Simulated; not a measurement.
# W5Te6S, RPBE: a self-consistent calculation at fixed positions

Program: an electronic-structure code (development build), plane waves with its own PAW datasets. The cell is a crystal's, with a point defect. It was generated, and needn't be a real material.

## Input

Lengths are in Å, energies in eV and positions fractional. Keys for the starting density, mixing and convergence are left out.

```yaml
crystal:
  lattice:
    - [0.014249, 3.900238, 0.010463]
    - [6.254319, -1.927097, 0.005583]
    - [1.755915, -0.027442, -12.58527]
  atoms:
    - { symbol: W, position: [0.071006, 0.013519, 0.999973] }
    - { symbol: Te, position: [0.37567, 0.72317, 0.932307] }
    - { symbol: Te, position: [0.60863, 0.268169, 0.077439] }
    - { symbol: Te, position: [0.10548, 0.215726, 0.800078] }
    - { symbol: Te, position: [0.855679, 0.76641, 0.201769] }
    - { symbol: W, position: [0.102973, 0.260826, 0.539665] }
    - { symbol: W, position: [0.830362, 0.745572, 0.470082] }
    - { symbol: W, position: [0.213172, 0.451454, 0.234299] }
    - { symbol: W, position: [0.827691, 0.560181, 0.749311] }
    - { symbol: S, position: [0.719209, 0.45178, 0.596862] }
    - { symbol: Te, position: [0.424042, 0.840588, 0.652907] }
    - { symbol: Te, position: [0.573762, 0.160762, 0.345943] }
kpoints:
  mp_grid: { grid: [5, 3, 2], shift: [0.5, 0.0, 0.0] }
magnetization:
  spin_polarized: false
scf:
  occupations: { method: fermi_dirac }
  lower_state_search: "off"
hamiltonian:
  pseudopotentials: { kind: paw }
  xc: rpbe
basis:
  ecutwfc: 420
```

## Result

- Free energy: -94813.8251 eV per cell, -7901.1521 eV per atom (its zero depends on the PAW datasets)
- Energy extrapolated to zero smearing: -94813.5679 eV per cell
- Valence electrons: 172
- k-points at the start of the run: 16
- Spin: not polarised

Electrons near each atom are the smooth valence density's integral over a sphere (radii in Å: W 1.40, Te 1.40, S 1.32). The spheres may overlap, only waves up to 11 Å⁻¹ are summed, and the values aren't ionic charges.

| Atom | Electrons |
|---|---|
| W 1 | 12.32 |
| Te 2 | 14.05 |
| Te 3 | 14.14 |
| Te 4 | 14.13 |
| Te 5 | 14.14 |
| W 6 | 12.04 |
| W 7 | 12.02 |
| W 8 | 12.09 |
| W 9 | 12.50 |
| S 10 | 6.04 |
| Te 11 | 14.09 |
| Te 12 | 14.02 |

Long-wave Fourier components of the smooth valence density, as its integral over the cell times exp(-iG·r), in electrons:

| h k l | d, Å | Re | Im |
|---|---|---|---|
| 0 0 1 | 12.588 | 3.30 | 3.18 |
| 0 0 2 | 6.294 | -3.82 | -9.21 |
| 0 1 0 | 6.203 | -1.06 | -1.54 |
| 0 1 1 | 5.892 | -2.08 | -1.45 |
| 0 1 -1 | 5.285 | 11.4 | 0.99 |
| 0 1 2 | 4.754 | 21.7 | 5.89 |
| 0 0 3 | 4.196 | 1.48 | 4.91 |
| 0 1 -2 | 4.144 | 12.2 | -6.42 |
| 1 0 0 | 3.729 | 4.64 | 1.98 |
| 0 1 3 | 3.719 | -2.19 | -3.63 |
| 1 -1 0 | 3.712 | 6.81 | -2.97 |
| 1 0 1 | 3.611 | 12.3 | -4.82 |
| 1 -1 -1 | 3.606 | 14.0 | 1.03 |
| 1 0 -1 | 3.541 | -14.3 | -15.3 |

This state isn't known to be the ground state.
